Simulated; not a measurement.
# Zn12K4, PBE: a self-consistent calculation at fixed positions

Program: an electronic-structure code (development build), plane waves with its own PAW datasets. The cell is a known structure type with other elements put in, then strained and with its atoms displaced. It was generated, and needn't be a real material.

## Input

Lengths are in Å, energies in eV and positions fractional. Keys for the starting density, mixing and convergence are left out.

```yaml
crystal:
  lattice:
    - [6.865671, -0.001623, 0.047093]
    - [-0.001065, 4.485456, -0.025206]
    - [0.070709, -0.057657, 10.420231]
  atoms:
    - { symbol: Zn, position: [0.25557, 0.258908, 0.047638] }
    - { symbol: Zn, position: [0.279104, 0.744148, 0.521225] }
    - { symbol: Zn, position: [0.729371, 0.276464, 0.467286] }
    - { symbol: Zn, position: [0.748808, 0.78307, 0.955681] }
    - { symbol: Zn, position: [0.974904, 0.225558, 0.832673] }
    - { symbol: Zn, position: [0.542349, 0.715486, 0.350979] }
    - { symbol: Zn, position: [0.4695, 0.197529, 0.646422] }
    - { symbol: Zn, position: [0.033897, 0.765212, 0.114376] }
    - { symbol: K, position: [0.287327, 0.236499, 0.332584] }
    - { symbol: K, position: [0.267741, 0.760112, 0.825566] }
    - { symbol: K, position: [0.79337, 0.240764, 0.164028] }
    - { symbol: K, position: [0.731101, 0.716761, 0.673825] }
    - { symbol: Zn, position: [0.524862, 0.283331, 0.905358] }
    - { symbol: Zn, position: [0.996558, 0.757214, 0.403438] }
    - { symbol: Zn, position: [0.014821, 0.229939, 0.620592] }
    - { symbol: Zn, position: [0.439189, 0.737696, 0.085517] }
kpoints:
  mp_grid: { grid: [3, 4, 2], shift: [0.5, 0.5, 0.0] }
magnetization:
  spin_polarized: false
scf:
  occupations: { method: fermi_dirac }
  lower_state_search: "off"
hamiltonian:
  pseudopotentials: { kind: paw }
  xc: pbe
basis:
  ecutwfc: 420
```

## Result

- Free energy: -45974.7796 eV per cell, -2873.4237 eV per atom (its zero depends on the PAW datasets)
- Energy extrapolated to zero smearing: -45974.6652 eV per cell
- Valence electrons: 180
- k-points at the start of the run: 12
- Spin: not polarised

Electrons near each atom are the smooth valence density's integral over a sphere (radii in Å: Zn 1.40, K 1.40). The spheres may overlap, only waves up to 11 Å⁻¹ are summed, and the values aren't ionic charges.

| Atom | Electrons |
|---|---|
| Zn 1 | 11.32 |
| Zn 2 | 11.29 |
| Zn 3 | 11.22 |
| Zn 4 | 11.22 |
| Zn 5 | 11.22 |
| Zn 6 | 11.17 |
| Zn 7 | 11.16 |
| Zn 8 | 11.13 |
| K 9 | 7.99 |
| K 10 | 8.00 |
| K 11 | 7.96 |
| K 12 | 7.99 |
| Zn 13 | 11.23 |
| Zn 14 | 11.15 |
| Zn 15 | 11.30 |
| Zn 16 | 11.25 |

Long-wave Fourier components of the smooth valence density, as its integral over the cell times exp(-iG·r), in electrons:

| h k l | d, Å | Re | Im |
|---|---|---|---|
| 0 0 1 | 10.419 | 1.71 | 3.60 |
| 1 0 0 | 6.865 | -4.35 | -2.99 |
| 1 0 1 | 5.769 | -7.35 | -1.20 |
| 1 0 -1 | 5.697 | 0.42 | -3.24 |
| 0 0 2 | 5.210 | 25.4 | -0.72 |
| 0 1 0 | 4.485 | 1.91 | 0.47 |
| 1 0 2 | 4.178 | -14.0 | -7.47 |
| 0 1 -1 | 4.136 | -20.4 | -2.67 |
| 1 0 -2 | 4.123 | 4.63 | 2.78 |
| 0 1 1 | 4.103 | 22.9 | 5.65 |
| 1 -1 0 | 3.756 | 2.66 | -0.23 |
| 1 1 0 | 3.754 | 8.97 | -3.21 |
| 1 -1 1 | 3.552 | 14.6 | 3.46 |
| 1 1 -1 | 3.534 | -16.4 | 8.54 |

This state isn't known to be the ground state.
